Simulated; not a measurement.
# Tl2Bi2S4, r2SCAN: a self-consistent calculation at fixed positions

Program: an electronic-structure code (development build), plane waves with its own PAW datasets. The cell is strained, with displaced atoms. It was generated, and needn't be a real material.

## Input

Lengths are in Å, energies in eV and positions fractional. Keys for the starting density, mixing and convergence are left out.

```yaml
crystal:
  lattice:
    - [6.026058, 3.47338, -0.013214]
    - [-2.008691, 3.473389, 0.009686]
    - [-0.020337, -2.307467, 7.12121]
  atoms:
    - { symbol: Tl, position: [0.247225, 0.761012, 0.499211] }
    - { symbol: Tl, position: [0.741702, 0.251283, 0.496536] }
    - { symbol: Bi, position: [0.999827, 0.009011, 0.003387] }
    - { symbol: Bi, position: [0.505126, 0.500048, 0.996176] }
    - { symbol: S, position: [0.126529, 0.3913, 0.789584] }
    - { symbol: S, position: [0.631036, 0.885209, 0.783048] }
    - { symbol: S, position: [0.377636, 0.099594, 0.209073] }
    - { symbol: S, position: [0.867259, 0.604718, 0.217985] }
kpoints:
  mp_grid: { grid: [3, 5, 3], shift: [0.5, 0.0, 0.5] }
magnetization:
  spin_polarized: false
scf:
  occupations: { method: fermi_dirac }
  lower_state_search: "off"
hamiltonian:
  pseudopotentials: { kind: paw }
  xc: r2scan
basis:
  ecutwfc: 500
```

## Result

- Free energy: -51366.1372 eV per cell, -6420.7672 eV per atom (its zero depends on the PAW datasets)
- Energy extrapolated to zero smearing: -51366.1368 eV per cell
- Valence electrons: 80
- k-points at the start of the run: 23
- Spin: not polarised

Electrons near each atom are the smooth valence density's integral over a sphere (radii in Å: Tl 1.40, Bi 1.40, S 1.32). The spheres may overlap, only waves up to 11 Å⁻¹ are summed, and the values aren't ionic charges.

| Atom | Electrons |
|---|---|
| Tl 1 | 11.20 |
| Tl 2 | 11.21 |
| Bi 3 | 12.67 |
| Bi 4 | 12.69 |
| S 5 | 5.32 |
| S 6 | 5.33 |
| S 7 | 5.33 |
| S 8 | 5.33 |

Long-wave Fourier components of the smooth valence density, as the integral over the cell of the density times exp(-iG·r), in electrons:

| h k l | d, Å | Re | Im |
|---|---|---|---|
| 0 0 1 | 7.124 | 8.01 | -0.26 |
| 1 0 0 | 6.861 | -0.52 | 0.75 |
| 1 0 -1 | 5.405 | -0.01 | 0.42 |
| 1 0 1 | 4.580 | 0.53 | -0.13 |
| 0 1 0 | 3.867 | 0.49 | -0.37 |
| 0 1 -1 | 3.857 | -0.34 | -0.15 |
| 0 0 2 | 3.562 | 22.4 | 0.47 |
| 1 -1 0 | 3.436 | 0.81 | -0.89 |
| 2 0 0 | 3.430 | 1.51 | -1.64 |
| 1 1 -1 | 3.427 | 0.75 | -0.55 |
| 1 0 -2 | 3.398 | 0.07 | 0.24 |
| 2 0 -1 | 3.311 | 20.3 | 0.39 |
| 1 1 0 | 3.305 | 20.2 | -1.13 |
| 1 -1 1 | 3.301 | 20.2 | 1.96 |

This state isn't known to be the ground state.
